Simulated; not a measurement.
# OS2, r2SCAN: a self-consistent calculation at fixed positions

Program: an electronic-structure code (development build), plane waves with its own PAW datasets. The system is an isolated atom, molecule or cluster in a periodic box.

## Input

Lengths are in Å, energies in eV and positions fractional. Keys for the starting density, mixing and convergence are left out.

```yaml
crystal:
  lattice:
    - [10.835809, 0.0, 0.0]
    - [0.0, 10.759277, 0.0]
    - [0.0, 0.0, 12.092585]
  atoms:
    - { symbol: O, position: [0.500592853, 0.500810194, 0.500003422] }
    - { symbol: S, position: [0.55194428, 0.548757238, 0.59851049] }
    - { symbol: S, position: [0.44805572, 0.451242762, 0.40148951] }
kpoints:
  mp_grid: { grid: [1, 1, 1], shift: [0.0, 0.0, 0.0] }
magnetization:
  spin_polarized: false
scf:
  occupations: { method: cold, width: 0.046 }
  lower_state_search: "off"
hamiltonian:
  pseudopotentials: { kind: paw }
  xc: r2scan
basis:
  ecutwfc: 500
```

## Result

- Free energy: -2373.1610 eV per cell, -791.0537 eV per atom (its zero depends on the PAW datasets)
- Energy extrapolated to zero smearing: -2373.1509 eV per cell
- Valence electrons: 18
- k-points at the start of the run: 1
- Spin: not polarised

Electrons near each atom are the smooth valence density's integral over a sphere (radii in Å: O 0.95, S 1.32). The spheres may overlap, only waves up to 11 Å⁻¹ are summed, and the values aren't ionic charges.

| Atom | Electrons |
|---|---|
| O 1 | 6.37 |
| S 2 | 6.55 |
| S 3 | 6.49 |

Long-wave Fourier components of the smooth valence density, as its integral over the cell times exp(-iG·r), in electrons:

| h k l | d, Å | Re | Im |
|---|---|---|---|
| 0 0 1 | 12.093 | -15.1 | 0.00 |
| 1 0 0 | 10.836 | -16.4 | 0.02 |
| 0 1 0 | 10.759 | -16.5 | 0.03 |
| 1 0 1 | 8.070 | 11.9 | -0.02 |
| 1 0 -1 | 8.070 | 15.8 | -0.02 |
| 0 1 1 | 8.038 | 12.0 | -0.03 |
| 0 1 -1 | 8.038 | 15.7 | -0.03 |
| 1 1 0 | 7.635 | 14.1 | -0.05 |
| 1 -1 0 | 7.635 | 16.1 | 0.01 |
| 1 1 1 | 6.456 | -8.56 | 0.04 |
| 1 1 -1 | 6.456 | -15.4 | 0.05 |
| 1 -1 1 | 6.456 | -13.5 | -0.01 |
| 1 -1 -1 | 6.456 | -13.7 | -0.01 |
| 0 0 2 | 6.046 | 8.56 | 0.00 |

This state isn't known to be the ground state.
